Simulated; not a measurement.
# HoC2Ag, PBE: a self-consistent calculation at fixed positions

Program: an electronic-structure code (development build), plane waves with its own PAW datasets. The cell is a known structure type with other elements put in, then strained and with its atoms displaced. It was generated, and needn't be a real material.

## Input

Lengths are in Å, energies in eV and positions fractional. Keys for the starting density, mixing and convergence are left out.

```yaml
crystal:
  lattice:
    - [1.683611, 2.868375, 0.014786]
    - [-1.692916, 2.873747, -0.028739]
    - [0.085199, -1.929236, 6.360872]
  atoms:
    - { symbol: Ho, position: [0.491961, 0.488898, 0.497722] }
    - { symbol: C, position: [0.242655, 0.230414, 0.69334] }
    - { symbol: C, position: [0.795221, 0.749576, 0.305563] }
    - { symbol: Ag, position: [0.988189, 0.016665, 0.001209] }
kpoints:
  mp_grid: { grid: [6, 6, 3], shift: [0.0, 0.0, 0.5] }
magnetization:
  spin_polarized: false
scf:
  occupations: { method: fermi_dirac }
  lower_state_search: "off"
hamiltonian:
  pseudopotentials: { kind: paw }
  xc: pbe
basis:
  ecutwfc: 420
```

## Result

- Free energy: -19404.1194 eV per cell, -4851.0298 eV per atom (its zero depends on the PAW datasets)
- Energy extrapolated to zero smearing: -19403.8897 eV per cell
- Valence electrons: 48
- k-points at the start of the run: 56
- Spin: not polarised

Electrons near each atom are the smooth valence density's integral over a sphere (radii in Å: Ho 1.40, C 1.06, Ag 1.40). The spheres may overlap, only waves up to 11 Å⁻¹ are summed, and the values aren't ionic charges.

| Atom | Electrons |
|---|---|
| Ho 1 | 19.49 |
| C 2 | 3.47 |
| C 3 | 3.48 |
| Ag 4 | 17.78 |

Long-wave Fourier components of the smooth valence density, as its integral over the cell times exp(-iG·r), in electrons:

| h k l | d, Å | Re | Im |
|---|---|---|---|
| 0 0 1 | 6.355 | -4.02 | -0.41 |
| 0 0 2 | 3.177 | 23.5 | 0.18 |
| 1 0 0 | 2.881 | -0.21 | 0.15 |
| 0 1 0 | 2.870 | -0.67 | -2.17 |
| 1 1 -1 | 2.841 | -0.27 | -1.71 |
| 0 1 -1 | 2.806 | 20.7 | -0.69 |
| 1 0 -1 | 2.764 | 20.5 | 1.95 |
| 1 1 0 | 2.745 | 20.3 | 1.41 |
| 1 0 1 | 2.503 | 25.6 | 1.11 |
| 1 1 -2 | 2.465 | 25.3 | 0.69 |
| 0 1 1 | 2.459 | 25.3 | -0.02 |
| 0 1 -2 | 2.343 | 1.06 | -1.26 |
| 1 0 -2 | 2.289 | 0.71 | 0.43 |
| 1 1 1 | 2.288 | 0.93 | -1.92 |

This state isn't known to be the ground state.
